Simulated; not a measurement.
# F6TiAg, r2SCAN +U: a self-consistent calculation at fixed positions

Program: an electronic-structure code (development build), plane waves with its own PAW datasets. The cell matches entry 1509334 of the Crystallography Open Database, at 0.965 times its volume per atom.

## Input

Lengths are in Å, energies in eV and positions fractional. Keys for the starting density, mixing and convergence are left out.

```yaml
crystal:
  lattice:
    - [5.09893581, 0.0, 0.0]
    - [-2.43112516, 4.48317014, 0.0]
    - [-0.1242915, -2.96156271, 4.76041983]
  atoms:
    - { symbol: F, position: [0.5802, 0.4397, 0.7236] }
    - { symbol: F, position: [0.4198, 0.5603, 0.2764] }
    - { symbol: Ti, position: [0.5, 0.0, 0.5] }
    - { symbol: F, position: [0.2685, 0.8775, 0.7277] }
    - { symbol: F, position: [0.7315, 0.1225, 0.2723] }
    - { symbol: F, position: [0.8632, 0.1258, 0.7329] }
    - { symbol: F, position: [0.1368, 0.8742, 0.2671] }
    - { symbol: Ag, position: [0.0, 0.0, 0.0] }
kpoints:
  mp_grid: { grid: [4, 5, 4], shift: [0.5, 0.5, 0.5] }
magnetization:
  spin_polarized: true
scf:
  occupations: { method: gaussian, width: 0.2314 }
hamiltonian:
  pseudopotentials: { kind: paw }
  xc: r2scan
  hubbard:
    projectors: all-electron-ortho-atomic
    sites: [{ species: Ti, l: d, u_eff: 1.3 }]
basis:
  ecutwfc: 500
```

## Result

- Free energy: -14970.4463 eV per cell, -1871.3058 eV per atom (its zero depends on the PAW datasets)
- Energy extrapolated to zero smearing: -14970.4346 eV per cell
- Valence electrons: 73
- k-points at the start of the run: 40
- Spin: collinear
- Total spin moment of the cell: about 1.0 μB

Electrons near each atom are the smooth valence density's integral over a sphere (radii in Å: F 0.96, Ti 1.40, Ag 1.40). The spheres may overlap, only waves up to 11 Å⁻¹ are summed, and the values aren't ionic charges. The spin moments are the program's own, from other spheres that don't overlap.

| Atom | Electrons | Spin moment, μB |
|---|---|---|
| F 1 | 6.77 | 0.01 |
| F 2 | 6.77 | 0.01 |
| Ti 3 | 12.49 | 0.01 |
| F 4 | 6.76 | 0.06 |
| F 5 | 6.76 | 0.06 |
| F 6 | 6.75 | 0.09 |
| F 7 | 6.75 | 0.09 |
| Ag 8 | 17.86 | 0.63 |

Eigenvalues of the Hubbard occupation matrices (spin up; spin down):

- Ti 3 3d: 0.15 0.16 0.16 0.25 0.27; 0.14 0.16 0.17 0.24 0.27

Long-wave Fourier components of the smooth valence density, as the integral over the cell of the density times exp(-iG·r), in electrons:

| h k l | d, Å | Re | Im |
|---|---|---|---|
| 0 0 1 | 4.760 | 1.21 | 0.00 |
| 0 1 -1 | 4.270 | 1.28 | 0.00 |
| 1 0 0 | 4.270 | 2.04 | 0.00 |
| 1 -1 0 | 4.202 | 3.62 | 0.00 |
| 0 1 0 | 3.807 | 28.3 | 0.00 |
| 1 0 -1 | 3.806 | 26.5 | 0.00 |
| 1 -1 1 | 3.716 | 27.1 | 0.00 |
| 0 1 -2 | 2.785 | 14.1 | 0.00 |
| 1 0 1 | 2.785 | 16.8 | 0.00 |
| 1 -1 -1 | 2.783 | 14.3 | 0.00 |
| 1 1 -1 | 2.608 | 5.47 | 0.00 |
| 1 -2 1 | 2.549 | 3.38 | 0.00 |
| 2 -1 0 | 2.549 | 2.09 | 0.00 |
| 0 1 1 | 2.415 | 8.05 | 0.00 |

This state isn't known to be the ground state.
